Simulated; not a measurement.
# Hg6Ge3La2, PBE: a self-consistent calculation at fixed positions

Program: an electronic-structure code (development build), plane waves with its own PAW datasets. The cell is a known structure type with other elements put in, at an estimated volume. It was generated, and needn't be a real material.

## Input

Lengths are in Å, energies in eV and positions fractional. Keys for the starting density, mixing and convergence are left out.

```yaml
crystal:
  lattice:
    - [8.543677, 0.0, 0.0]
    - [-4.271839, 7.399045, 0.0]
    - [0.0, 0.0, 4.599009]
  atoms:
    - { symbol: Hg, position: [0.188, 0.0, 0.0] }
    - { symbol: Hg, position: [0.812, 0.812, 0.0] }
    - { symbol: Hg, position: [0.0, 0.188, 0.0] }
    - { symbol: Ge, position: [0.3775, 0.0, 0.5] }
    - { symbol: Ge, position: [0.6225, 0.6225, 0.5] }
    - { symbol: Ge, position: [0.0, 0.3775, 0.5] }
    - { symbol: La, position: [0.3333, 0.6667, 0.0] }
    - { symbol: La, position: [0.6667, 0.3333, 0.0] }
    - { symbol: Hg, position: [0.7089, 0.0, 0.5] }
    - { symbol: Hg, position: [0.2911, 0.2911, 0.5] }
    - { symbol: Hg, position: [0.0, 0.7089, 0.5] }
kpoints:
  mp_grid: { grid: [3, 3, 4], shift: [0.0, 0.0, 0.0] }
magnetization:
  spin_polarized: false
scf:
  occupations: { method: fermi_dirac }
  lower_state_search: "off"
hamiltonian:
  pseudopotentials: { kind: paw }
  xc: pbe
basis:
  ecutwfc: 420
```

## Result

- Free energy: -108267.9320 eV per cell, -9842.5393 eV per atom (its zero depends on the PAW datasets)
- Energy extrapolated to zero smearing: -108267.8528 eV per cell
- Valence electrons: 184
- k-points at the start of the run: 12
- Spin: not polarised

Electrons near each atom are the smooth valence density's integral over a sphere (radii in Å: Hg 1.40, Ge 1.40, La 1.40). The spheres may overlap, only waves up to 11 Å⁻¹ are summed, and the values aren't ionic charges.

| Atom | Electrons |
|---|---|
| Hg 1 | 18.65 |
| Hg 2 | 18.65 |
| Hg 3 | 18.65 |
| Ge 4 | 12.74 |
| Ge 5 | 12.74 |
| Ge 6 | 12.74 |
| La 7 | 8.06 |
| La 8 | 8.06 |
| Hg 9 | 18.54 |
| Hg 10 | 18.54 |
| Hg 11 | 18.54 |

Long-wave Fourier components of the smooth valence density, as its integral over the cell times exp(-iG·r), in electrons:

| h k l | d, Å | Re | Im |
|---|---|---|---|
| 0 1 0 | 7.399 | 26.6 | 0.00 |
| 1 0 0 | 7.399 | 26.6 | 0.00 |
| 1 -1 0 | 7.399 | 26.6 | 0.00 |
| 0 0 1 | 4.599 | -21.8 | 0.00 |
| 1 1 0 | 4.272 | -24.3 | -7.26 |
| 1 -2 0 | 4.272 | -24.3 | -7.26 |
| 2 -1 0 | 4.272 | -24.3 | 7.26 |
| 0 1 1 | 3.906 | 18.2 | 0.00 |
| 0 1 -1 | 3.906 | 18.2 | 0.00 |
| 1 0 1 | 3.906 | 18.2 | 0.00 |
| 1 0 -1 | 3.906 | 18.2 | 0.00 |
| 1 -1 1 | 3.906 | 18.2 | 0.00 |
| 1 -1 -1 | 3.906 | 18.2 | 0.00 |
| 0 2 0 | 3.700 | -10.7 | 0.00 |

This state isn't known to be the ground state.
